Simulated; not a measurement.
# Ag2Li4Pb2, a composed functional: a self-consistent calculation at fixed positions

Program: an electronic-structure code (development build), plane waves with its own PAW datasets. The cell is disordered. It was generated, and needn't be a real material.

## Input

Lengths are in Å, energies in eV and positions fractional. Keys for the starting density, mixing and convergence are left out.

```yaml
crystal:
  lattice:
    - [5.302136, -0.305366, -0.273627]
    - [-0.734928, 6.082274, -0.961649]
    - [0.376823, 0.477146, 4.764051]
  atoms:
    - { symbol: Ag, position: [0.007464, 0.883024, 0.588538] }
    - { symbol: Ag, position: [0.335145, 0.29868, 0.542853] }
    - { symbol: Li, position: [0.663626, 0.900118, 0.002945] }
    - { symbol: Li, position: [0.734998, 0.416666, 0.888206] }
    - { symbol: Pb, position: [0.481791, 0.751972, 0.492284] }
    - { symbol: Pb, position: [0.829368, 0.241934, 0.369285] }
    - { symbol: Li, position: [0.215975, 0.010933, 0.095248] }
    - { symbol: Li, position: [0.211705, 0.596237, 0.945701] }
kpoints:
  mp_grid: { grid: [4, 3, 4], shift: [0.5, 0.5, 0.0] }
magnetization:
  spin_polarized: false
scf:
  occupations: { method: fermi_dirac }
  lower_state_search: "off"
hamiltonian:
  pseudopotentials: { kind: paw }
  xc: { exchange: r2scan, correlation: pbesol }
basis:
  ecutwfc: 500
```

## Result

- Free energy: -39918.2399 eV per cell, -4989.7800 eV per atom (its zero depends on the PAW datasets)
- Energy extrapolated to zero smearing: -39918.1956 eV per cell
- Valence electrons: 78
- k-points at the start of the run: 24
- Spin: not polarised

Electrons near each atom are the smooth valence density's integral over a sphere (radii in Å: Ag 1.40, Li 1.40, Pb 1.40). The spheres may overlap, only waves up to 11 Å⁻¹ are summed, and the values aren't ionic charges.

| Atom | Electrons |
|---|---|
| Ag 1 | 18.16 |
| Ag 2 | 18.14 |
| Li 3 | 2.85 |
| Li 4 | 2.67 |
| Pb 5 | 12.19 |
| Pb 6 | 12.18 |
| Li 7 | 2.68 |
| Li 8 | 2.66 |

Long-wave Fourier components of the smooth valence density, as the integral over the cell of the density times exp(-iG·r), in electrons:

| h k l | d, Å | Re | Im |
|---|---|---|---|
| 0 1 0 | 6.103 | 8.60 | -3.31 |
| 1 0 0 | 5.243 | 1.90 | -6.59 |
| 0 0 1 | 4.792 | -38.8 | 5.34 |
| 1 -1 0 | 4.349 | 14.3 | 0.56 |
| 0 1 -1 | 3.890 | 2.76 | 2.35 |
| 1 1 0 | 3.687 | 11.1 | 5.81 |
| 0 1 1 | 3.659 | -12.2 | 4.81 |
| 1 0 1 | 3.556 | 7.97 | 10.5 |
| 1 0 -1 | 3.519 | -6.99 | 5.08 |
| 1 -1 1 | 3.310 | -7.21 | 12.8 |
| 1 -1 -1 | 3.138 | -24.7 | -11.5 |
| 0 2 0 | 3.051 | -20.6 | 21.0 |
| 1 1 -1 | 2.966 | 4.60 | -5.31 |
| 1 1 1 | 2.880 | -15.0 | -7.66 |

This state isn't known to be the ground state.
